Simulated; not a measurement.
# Pt4Sn2Ca4, PBE: a self-consistent calculation at fixed positions

Program: an electronic-structure code (development build), plane waves with its own PAW datasets. The cell is a known structure type with other elements put in, then strained and with its atoms displaced. It was generated, and needn't be a real material.

## Input

Lengths are in Å, energies in eV and positions fractional. Keys for the starting density, mixing and convergence are left out.

```yaml
crystal:
  lattice:
    - [4.951671, 2.879099, -0.006769]
    - [4.952512, -2.880541, 0.000591]
    - [1.829595, 0.009668, -7.78625]
  atoms:
    - { symbol: Pt, position: [0.220163, 0.001804, 0.016446] }
    - { symbol: Pt, position: [0.992579, 0.745218, 0.519309] }
    - { symbol: Pt, position: [0.706499, 0.995629, 0.006206] }
    - { symbol: Pt, position: [0.009232, 0.286229, 0.476798] }
    - { symbol: Sn, position: [0.123932, 0.878725, 0.738008] }
    - { symbol: Sn, position: [0.857811, 0.133603, 0.263269] }
    - { symbol: Ca, position: [0.479994, 0.226904, 0.66378] }
    - { symbol: Ca, position: [0.797597, 0.536973, 0.840739] }
    - { symbol: Ca, position: [0.486496, 0.824147, 0.345189] }
    - { symbol: Ca, position: [0.233817, 0.453801, 0.134808] }
kpoints:
  mp_grid: { grid: [4, 4, 3], shift: [0.5, 0.0, 0.0] }
magnetization:
  spin_polarized: false
scf:
  occupations: { method: fermi_dirac }
  lower_state_search: "off"
hamiltonian:
  pseudopotentials: { kind: paw }
  xc: pbe
basis:
  ecutwfc: 420
```

## Result

- Free energy: -69416.1084 eV per cell, -6941.6108 eV per atom (its zero depends on the PAW datasets)
- Energy extrapolated to zero smearing: -69416.0247 eV per cell
- Valence electrons: 140
- k-points at the start of the run: 24
- Spin: not polarised

Electrons near each atom are the smooth valence density's integral over a sphere (radii in Å: Pt 1.40, Sn 1.40, Ca 1.40). The spheres may overlap, only waves up to 11 Å⁻¹ are summed, and the values aren't ionic charges.

| Atom | Electrons |
|---|---|
| Pt 1 | 17.11 |
| Pt 2 | 17.18 |
| Pt 3 | 17.03 |
| Pt 4 | 17.10 |
| Sn 5 | 12.57 |
| Sn 6 | 12.61 |
| Ca 7 | 8.49 |
| Ca 8 | 8.51 |
| Ca 9 | 8.54 |
| Ca 10 | 8.53 |

Long-wave Fourier components of the smooth valence density, as its integral over the cell times exp(-iG·r), in electrons:

| h k l | d, Å | Re | Im |
|---|---|---|---|
| 0 0 1 | 7.785 | -0.72 | -1.69 |
| 0 1 0 | 4.946 | 31.2 | -1.15 |
| 1 0 0 | 4.942 | 31.1 | -1.55 |
| 1 1 0 | 4.820 | 3.22 | 1.28 |
| 1 1 1 | 4.597 | -4.95 | 0.24 |
| 1 0 1 | 4.419 | -17.4 | 1.12 |
| 0 1 1 | 4.412 | 9.56 | -4.05 |
| 0 1 -1 | 3.972 | 28.7 | 2.88 |
| 1 0 -1 | 3.963 | -23.2 | -1.81 |
| 0 0 2 | 3.893 | 22.8 | -3.24 |
| 1 1 -1 | 3.733 | 5.00 | 0.31 |
| 1 1 2 | 3.438 | 5.56 | -1.00 |
| 1 0 2 | 3.253 | -0.52 | -0.92 |
| 0 1 2 | 3.247 | 4.90 | -0.33 |

This state isn't known to be the ground state.
